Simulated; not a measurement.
# Se4Ga2Ag2, PBEsol: a self-consistent calculation at fixed positions

Program: an electronic-structure code (development build), plane waves with its own PAW datasets. The cell is a known structure type with other elements put in, then strained and with its atoms displaced. It was generated, and needn't be a real material.

## Input

Lengths are in Å, energies in eV and positions fractional. Keys for the starting density, mixing and convergence are left out.

```yaml
crystal:
  lattice:
    - [4.184458, 4.183461, 0.003528]
    - [4.249759, -4.248901, -0.045363]
    - [4.085344, -0.061235, -5.078977]
  atoms:
    - { symbol: Se, position: [0.036348, 0.651681, 0.741679] }
    - { symbol: Se, position: [0.677907, 0.973936, 0.353912] }
    - { symbol: Ga, position: [0.603105, 0.428905, 0.966061] }
    - { symbol: Ga, position: [0.398044, 0.637937, 0.484924] }
    - { symbol: Se, position: [0.513991, 0.291082, 0.662899] }
    - { symbol: Se, position: [0.304875, 0.479956, 0.24202] }
    - { symbol: Ag, position: [0.092597, 0.874231, 0.019063] }
    - { symbol: Ag, position: [0.900857, 0.123752, 0.522526] }
kpoints:
  mp_grid: { grid: [4, 4, 4], shift: [0.0, 0.5, 0.0] }
magnetization:
  spin_polarized: false
scf:
  occupations: { method: cold, width: 0.079 }
  lower_state_search: "off"
hamiltonian:
  pseudopotentials: { kind: paw }
  xc: pbesol
basis:
  ecutwfc: 420
```

## Result

- Free energy: -44227.1098 eV per cell, -5528.3887 eV per atom (its zero depends on the PAW datasets)
- Energy extrapolated to zero smearing: -44227.1098 eV per cell
- Valence electrons: 128
- k-points at the start of the run: 32
- Spin: not polarised

Electrons near each atom are the smooth valence density's integral over a sphere (radii in Å: Se 1.40, Ga 1.40, Ag 1.40). The spheres may overlap, only waves up to 11 Å⁻¹ are summed, and the values aren't ionic charges.

| Atom | Electrons |
|---|---|
| Se 1 | 15.35 |
| Se 2 | 15.23 |
| Ga 3 | 12.37 |
| Ga 4 | 13.00 |
| Se 5 | 15.26 |
| Se 6 | 15.44 |
| Ag 7 | 17.92 |
| Ag 8 | 18.20 |

Long-wave Fourier components of the smooth valence density, as the integral over the cell of the density times exp(-iG·r), in electrons:

| h k l | d, Å | Re | Im |
|---|---|---|---|
| 0 1 0 | 5.182 | -5.73 | 2.28 |
| 1 0 0 | 5.159 | -1.95 | -1.89 |
| 0 1 1 | 5.151 | -4.39 | 5.19 |
| 0 0 1 | 5.058 | -15.7 | 2.45 |
| 1 0 1 | 5.056 | 5.13 | -3.45 |
| 1 1 1 | 4.216 | 2.04 | -3.43 |
| 1 -1 0 | 4.216 | 5.73 | 3.80 |
| 1 1 0 | 3.273 | 40.1 | 38.7 |
| 1 -1 -1 | 3.257 | -29.7 | -34.7 |
| 1 -1 1 | 3.220 | 40.7 | -51.7 |
| 1 1 2 | 3.205 | 48.2 | -42.7 |
| 0 2 1 | 3.005 | 18.2 | 7.49 |
| 1 0 -1 | 2.959 | 12.5 | -18.4 |
| 2 0 1 | 2.958 | 4.46 | -0.81 |

This state isn't known to be the ground state.
